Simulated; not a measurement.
# LuFe2O4, PBE: a self-consistent calculation at fixed positions

Program: an electronic-structure code (development build), plane waves with its own PAW datasets. The cell is a slab in vacuum. It was generated, and needn't be a real material.

## Input

Lengths are in Å, energies in eV and positions fractional. Keys for the starting density, mixing and convergence are left out.

```yaml
crystal:
  lattice:
    - [3.555247, 0.0, 0.0]
    - [-1.762645, 8.734966, 0.0]
    - [0.0, 0.0, 13.188149]
  atoms:
    - { symbol: Lu, position: [0.250881, 0.979688, 0.117865] }
    - { symbol: Fe, position: [0.563825, 0.61064, 0.158887] }
    - { symbol: Fe, position: [0.934405, 0.337546, 0.065648] }
    - { symbol: O, position: [0.428633, 0.366056, 0.142635] }
    - { symbol: O, position: [0.03927, 0.59993, 0.089643] }
    - { symbol: O, position: [0.667784, 0.84432, 0.183284] }
    - { symbol: O, position: [0.806274, 0.115188, 0.049057] }
kpoints:
  mp_grid: { grid: [5, 2, 1], shift: [0.5, 0.0, 0.0] }
magnetization:
  spin_polarized: true
  magnetic_field: -16.65
scf:
  occupations: { method: fermi_dirac, width: 0.0131 }
hamiltonian:
  pseudopotentials: { kind: paw }
  xc: pbe
basis:
  ecutwfc: 420
```

## Result

- Free energy: -25962.2709 eV per cell, -3708.8958 eV per atom (its zero depends on the PAW datasets)
- Energy extrapolated to zero smearing: -25962.2690 eV per cell
- Valence electrons: 81
- k-points at the start of the run: 6
- Spin: collinear
- Total spin moment of the cell: about -9.0 μB

Electrons near each atom are the smooth valence density's integral over a sphere (radii in Å: Lu 1.40, Fe 1.40, O 0.95). The spheres may overlap, only waves up to 11 Å⁻¹ are summed, and the values aren't ionic charges. The spin moments are the program's own, from other spheres that don't overlap.

| Atom | Electrons | Spin moment, μB |
|---|---|---|
| Lu 1 | 22.71 | -0.02 |
| Fe 2 | 15.32 | -3.45 |
| Fe 3 | 15.27 | -3.38 |
| O 4 | 5.56 | -0.37 |
| O 5 | 5.57 | -0.37 |
| O 6 | 5.60 | -0.10 |
| O 7 | 5.62 | -0.12 |

Long-wave Fourier components of the smooth valence density, as its integral over the cell times exp(-iG·r), in electrons:

| h k l | d, Å | Re | Im |
|---|---|---|---|
| 0 0 1 | 13.188 | 57.5 | -50.8 |
| 0 1 0 | 8.735 | 2.72 | -0.16 |
| 0 1 1 | 7.282 | 9.12 | -7.20 |
| 0 1 -1 | 7.282 | -4.01 | -4.42 |
| 0 0 2 | 6.594 | 7.94 | -64.8 |
| 0 1 2 | 5.263 | 3.89 | -18.4 |
| 0 1 -2 | 5.263 | -0.74 | -12.2 |
| 0 0 3 | 4.396 | -28.4 | -41.0 |
| 0 2 0 | 4.367 | 15.5 | 3.78 |
| 0 2 1 | 4.146 | 12.8 | -8.06 |
| 0 2 -1 | 4.146 | 8.98 | 14.4 |
| 0 1 3 | 3.927 | -10.9 | -20.4 |
| 0 1 -3 | 3.927 | 8.74 | -11.9 |
| 0 2 2 | 3.641 | 2.60 | -13.8 |

This state isn't known to be the ground state.
